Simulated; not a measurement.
# Hg8O4Cl4, r2SCAN: a self-consistent calculation at fixed positions

Program: an electronic-structure code (development build), plane waves with its own PAW datasets. The cell is strained, with displaced atoms. It was generated, and needn't be a real material.

## Input

Lengths are in Å, energies in eV and positions fractional. Keys for the starting density, mixing and convergence are left out.

```yaml
crystal:
  lattice:
    - [-0.060309, 6.191676, 0.131763]
    - [1.760092, -2.992667, 5.372342]
    - [7.499589, -0.202659, -5.89876]
  atoms:
    - { symbol: Hg, position: [0.510232, 0.503279, 0.50667] }
    - { symbol: Hg, position: [0.977021, 0.47555, 0.999626] }
    - { symbol: Hg, position: [0.590711, 0.990968, 0.747345] }
    - { symbol: Hg, position: [0.4021, 0.002221, 0.253948] }
    - { symbol: Hg, position: [0.232563, 0.096792, 0.914152] }
    - { symbol: Hg, position: [0.149074, 0.920943, 0.607249] }
    - { symbol: Hg, position: [0.747559, 0.920738, 0.104722] }
    - { symbol: Hg, position: [0.843624, 0.100449, 0.396272] }
    - { symbol: O, position: [0.259368, 0.173241, 0.428557] }
    - { symbol: O, position: [0.106514, 0.842335, 0.064983] }
    - { symbol: O, position: [0.737482, 0.842129, 0.553309] }
    - { symbol: O, position: [0.894009, 0.161024, 0.954301] }
    - { symbol: Cl, position: [0.495525, 0.391539, 0.159101] }
    - { symbol: Cl, position: [0.097429, 0.607393, 0.34998] }
    - { symbol: Cl, position: [0.506932, 0.604333, 0.84731] }
    - { symbol: Cl, position: [0.910959, 0.408595, 0.631691] }
kpoints:
  mp_grid: { grid: [4, 4, 2], shift: [0.5, 0.5, 0.0] }
magnetization:
  spin_polarized: false
scf:
  occupations: { method: fermi_dirac }
  lower_state_search: "off"
hamiltonian:
  pseudopotentials: { kind: paw }
  xc: r2scan
basis:
  ecutwfc: 500
```

## Result

- Free energy: -117226.7124 eV per cell, -7326.6695 eV per atom (its zero depends on the PAW datasets)
- Energy extrapolated to zero smearing: -117226.7124 eV per cell
- Valence electrons: 212
- k-points at the start of the run: 16
- Spin: not polarised

Electrons near each atom are the smooth valence density's integral over a sphere (radii in Å: Hg 1.40, O 0.95, Cl 1.28). The spheres may overlap, only waves up to 11 Å⁻¹ are summed, and the values aren't ionic charges.

| Atom | Electrons |
|---|---|
| Hg 1 | 19.20 |
| Hg 2 | 19.28 |
| Hg 3 | 18.53 |
| Hg 4 | 18.67 |
| Hg 5 | 18.53 |
| Hg 6 | 18.50 |
| Hg 7 | 18.57 |
| Hg 8 | 18.63 |
| O 9 | 5.73 |
| O 10 | 5.66 |
| O 11 | 5.70 |
| O 12 | 5.85 |
| Cl 13 | 6.25 |
| Cl 14 | 6.22 |
| Cl 15 | 6.23 |
| Cl 16 | 6.26 |

Long-wave Fourier components of the smooth valence density, as its integral over the cell times exp(-iG·r), in electrons:

| h k l | d, Å | Re | Im |
|---|---|---|---|
| 0 0 1 | 8.931 | -0.22 | -2.62 |
| 0 1 -1 | 5.514 | 5.57 | -1.20 |
| 1 0 0 | 5.406 | -1.31 | 3.20 |
| 0 1 0 | 5.343 | 50.9 | -4.95 |
| 1 -1 0 | 5.303 | -1.08 | 1.79 |
| 1 0 -1 | 5.112 | 11.2 | -0.30 |
| 1 -1 1 | 4.886 | -10.9 | 4.39 |
| 0 0 2 | 4.466 | 28.3 | -2.70 |
| 1 -1 -1 | 4.292 | -19.6 | -1.85 |
| 1 0 1 | 4.255 | 21.2 | -0.31 |
| 0 1 -2 | 4.232 | -64.9 | -4.50 |
| 0 1 1 | 4.008 | -1.40 | -4.89 |
| 1 0 -2 | 3.852 | 24.3 | 1.87 |
| 1 -1 2 | 3.693 | 21.5 | -0.67 |

This state isn't known to be the ground state.
